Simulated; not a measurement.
# BaRuDy2O5, PBE: a self-consistent calculation at fixed positions

Program: an electronic-structure code (development build), plane waves with its own PAW datasets. The cell is a known structure type with other elements put in, then strained and with its atoms displaced. It was generated, and needn't be a real material.

## Input

Lengths are in Å, energies in eV and positions fractional. Keys for the starting density, mixing and convergence are left out.

```yaml
crystal:
  lattice:
    - [0.014928, 5.781141, 0.023297]
    - [3.792454, 0.009749, -0.009697]
    - [1.918278, 2.872556, -5.750352]
  atoms:
    - { symbol: Ba, position: [0.933129, 0.960462, 0.045108] }
    - { symbol: Ru, position: [0.551265, 0.483828, 0.962697] }
    - { symbol: Dy, position: [0.710477, 0.221657, 0.567627] }
    - { symbol: Dy, position: [0.293551, 0.846479, 0.410681] }
    - { symbol: O, position: [0.083671, 0.322126, 0.287005] }
    - { symbol: O, position: [0.620389, 0.372347, 0.308335] }
    - { symbol: O, position: [0.870229, 0.653753, 0.726141] }
    - { symbol: O, position: [0.382702, 0.676514, 0.714249] }
    - { symbol: O, position: [0.502847, 0.033211, 0.988479] }
kpoints:
  mp_grid: { grid: [4, 5, 3], shift: [0.5, 0.0, 0.0] }
magnetization:
  spin_polarized: false
scf:
  occupations: { method: fermi_dirac }
  lower_state_search: "off"
hamiltonian:
  pseudopotentials: { kind: paw }
  xc: pbe
basis:
  ecutwfc: 420
```

## Result

- Free energy: -35874.9235 eV per cell, -3986.1026 eV per atom (its zero depends on the PAW datasets)
- Energy extrapolated to zero smearing: -35874.1811 eV per cell
- Valence electrons: 96
- k-points at the start of the run: 30
- Spin: not polarised

Electrons near each atom are the smooth valence density's integral over a sphere (radii in Å: Ba 1.40, Ru 1.40, Dy 1.40, O 0.95). The spheres may overlap, only waves up to 11 Å⁻¹ are summed, and the values aren't ionic charges.

| Atom | Electrons |
|---|---|
| Ba 1 | 7.47 |
| Ru 2 | 16.29 |
| Dy 3 | 18.40 |
| Dy 4 | 18.02 |
| O 5 | 5.66 |
| O 6 | 5.74 |
| O 7 | 5.77 |
| O 8 | 5.60 |
| O 9 | 5.94 |

Long-wave Fourier components of the smooth valence density, as its integral over the cell times exp(-iG·r), in electrons:

| h k l | d, Å | Re | Im |
|---|---|---|---|
| 0 0 1 | 5.757 | -9.85 | -0.19 |
| 1 0 0 | 5.183 | -20.0 | 8.42 |
| 1 0 1 | 5.150 | -18.4 | -0.37 |
| 0 1 1 | 3.607 | -11.6 | -3.72 |
| 0 1 0 | 3.597 | -1.80 | -2.86 |
| 1 0 -1 | 3.209 | 8.09 | 7.42 |
| 1 0 2 | 3.186 | 4.24 | -0.95 |
| 1 1 1 | 3.179 | -19.3 | 6.33 |
| 1 -1 0 | 3.163 | -17.3 | -9.62 |
| 2 0 1 | 2.890 | 23.1 | -2.23 |
| 0 0 2 | 2.878 | 13.3 | 6.66 |
| 1 1 0 | 2.783 | 26.1 | -6.61 |
| 1 -1 -1 | 2.783 | 27.5 | -0.80 |
| 1 1 2 | 2.782 | 31.0 | 4.34 |

This state isn't known to be the ground state.
